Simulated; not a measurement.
# S2O6Bi2, a composed functional: a self-consistent calculation at fixed positions

Program: an electronic-structure code (development build), plane waves with its own PAW datasets. The cell is a known structure type with other elements put in, at an estimated volume. It was generated, and needn't be a real material.

## Input

Lengths are in Å, energies in eV and positions fractional. Keys for the starting density, mixing and convergence are left out.

```yaml
crystal:
  lattice:
    - [5.011771, 0.0, 4.037181]
    - [0.0, 5.322444, 0.0]
    - [-1.699559, 0.0, 4.037181]
  atoms:
    - { symbol: S, position: [0.3381, 0.75, 0.5866] }
    - { symbol: S, position: [0.6619, 0.25, 0.4134] }
    - { symbol: O, position: [0.8283, 0.0297, 0.3036] }
    - { symbol: O, position: [0.1717, 0.5297, 0.6964] }
    - { symbol: O, position: [0.1717, 0.9703, 0.6964] }
    - { symbol: O, position: [0.8283, 0.4703, 0.3036] }
    - { symbol: Bi, position: [0.1979, 0.25, 0.1402] }
    - { symbol: Bi, position: [0.8021, 0.75, 0.8598] }
    - { symbol: O, position: [0.6221, 0.25, 0.8169] }
    - { symbol: O, position: [0.3779, 0.75, 0.1831] }
kpoints:
  mp_grid: { grid: [3, 4, 4], shift: [0.0, 0.0, 0.5] }
magnetization:
  spin_polarized: false
scf:
  occupations: { method: gaussian, width: 0.0222 }
  lower_state_search: "off"
hamiltonian:
  pseudopotentials: { kind: paw }
  xc: { exchange: r2scan, correlation: pbe }
basis:
  ecutwfc: 500
```

## Result

- Free energy: -30033.4041 eV per cell, -3003.3404 eV per atom (its zero depends on the PAW datasets)
- Energy extrapolated to zero smearing: -30033.4028 eV per cell
- Valence electrons: 78
- k-points at the start of the run: 18
- Spin: not polarised

Electrons near each atom are the smooth valence density's integral over a sphere (radii in Å: S 1.32, O 0.95, Bi 1.40). The spheres may overlap, only waves up to 11 Å⁻¹ are summed, and the values aren't ionic charges.

| Atom | Electrons |
|---|---|
| S 1 | 7.20 |
| S 2 | 7.20 |
| O 3 | 5.86 |
| O 4 | 5.86 |
| O 5 | 5.86 |
| O 6 | 5.86 |
| Bi 7 | 12.45 |
| Bi 8 | 12.45 |
| O 9 | 5.67 |
| O 10 | 5.67 |

Long-wave Fourier components of the smooth valence density, as its integral over the cell times exp(-iG·r), in electrons:

| h k l | d, Å | Re | Im |
|---|---|---|---|
| 1 0 0 | 6.186 | 5.41 | 0.00 |
| 0 0 1 | 4.210 | 4.35 | 0.00 |
| 1 0 1 | 4.037 | -0.13 | 0.00 |
| 1 1 0 | 4.035 | -2.66 | 0.00 |
| 1 -1 0 | 4.035 | 2.66 | 0.00 |
| 0 1 1 | 3.302 | -10.8 | 0.00 |
| 0 1 -1 | 3.302 | 10.8 | 0.00 |
| 1 1 1 | 3.216 | -22.4 | 0.00 |
| 1 -1 1 | 3.216 | 22.4 | 0.00 |
| 1 0 -1 | 3.105 | 0.44 | 0.00 |
| 2 0 0 | 3.093 | -24.4 | 0.00 |
| 2 0 1 | 2.904 | 9.63 | 0.00 |
| 1 1 -1 | 2.682 | -0.41 | 0.00 |
| 1 -1 -1 | 2.682 | 0.41 | 0.00 |

This state isn't known to be the ground state.
